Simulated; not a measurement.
# P8, PBE: a self-consistent calculation at fixed positions

Program: an electronic-structure code (development build), plane waves with its own PAW datasets. The cell is a slab in vacuum. It was generated, and needn't be a real material.

## Input

Lengths are in Å, energies in eV and positions fractional. Keys for the starting density, mixing and convergence are left out.

```yaml
crystal:
  lattice:
    - [3.198369, 0.0, 0.0]
    - [0.033737, -4.366541, 0.0]
    - [0.0, 0.0, 20.706384]
  atoms:
    - { symbol: P, position: [0.529825, 0.89003, 0.194848] }
    - { symbol: P, position: [0.056721, 0.8819, 0.439473] }
    - { symbol: P, position: [0.517693, 0.425021, 0.052242] }
    - { symbol: P, position: [0.03309, 0.39935, 0.296574] }
    - { symbol: P, position: [0.999693, 0.077612, 0.050601] }
    - { symbol: P, position: [0.543177, 0.058004, 0.296562] }
    - { symbol: P, position: [0.025949, 0.567473, 0.193291] }
    - { symbol: P, position: [0.558395, 0.537051, 0.437394] }
kpoints:
  mp_grid: { grid: [6, 4, 1], shift: [0.5, 0.5, 0.0] }
magnetization:
  spin_polarized: false
scf:
  occupations: { method: fermi_dirac }
  lower_state_search: "off"
hamiltonian:
  pseudopotentials: { kind: paw }
  xc: pbe
basis:
  ecutwfc: 420
```

## Result

- Free energy: -6043.2755 eV per cell, -755.4094 eV per atom (its zero depends on the PAW datasets)
- Energy extrapolated to zero smearing: -6043.2232 eV per cell
- Valence electrons: 40
- k-points at the start of the run: 12
- Spin: not polarised

Electrons near each atom are the smooth valence density's integral over a sphere (radii in Å: P 1.39). The spheres may overlap, only waves up to 11 Å⁻¹ are summed, and the values aren't ionic charges.

| Atom | Electrons |
|---|---|
| P 1 | 4.94 |
| P 2 | 4.46 |
| P 3 | 4.46 |
| P 4 | 4.80 |
| P 5 | 4.46 |
| P 6 | 4.83 |
| P 7 | 4.91 |
| P 8 | 4.47 |

Long-wave Fourier components of the smooth valence density, as its integral over the cell times exp(-iG·r), in electrons:

| h k l | d, Å | Re | Im |
|---|---|---|---|
| 0 0 1 | 20.706 | 0.76 | -25.3 |
| 0 0 2 | 10.353 | -0.73 | 0.03 |
| 0 0 3 | 6.902 | 0.55 | -4.99 |
| 0 0 4 | 5.177 | 5.87 | 0.71 |
| 0 1 0 | 4.367 | -0.78 | 0.25 |
| 0 1 1 | 4.273 | 0.73 | -2.97 |
| 0 1 -1 | 4.273 | -0.01 | -3.66 |
| 0 0 5 | 4.141 | 1.70 | -10.5 |
| 0 1 2 | 4.023 | -0.50 | -0.25 |
| 0 1 -2 | 4.023 | -0.40 | -0.29 |
| 0 1 3 | 3.690 | 1.16 | -5.56 |
| 0 1 -3 | 3.690 | 0.40 | -6.99 |
| 0 0 6 | 3.451 | -1.50 | -0.35 |
| 0 1 4 | 3.338 | -7.65 | -1.92 |

This state isn't known to be the ground state.
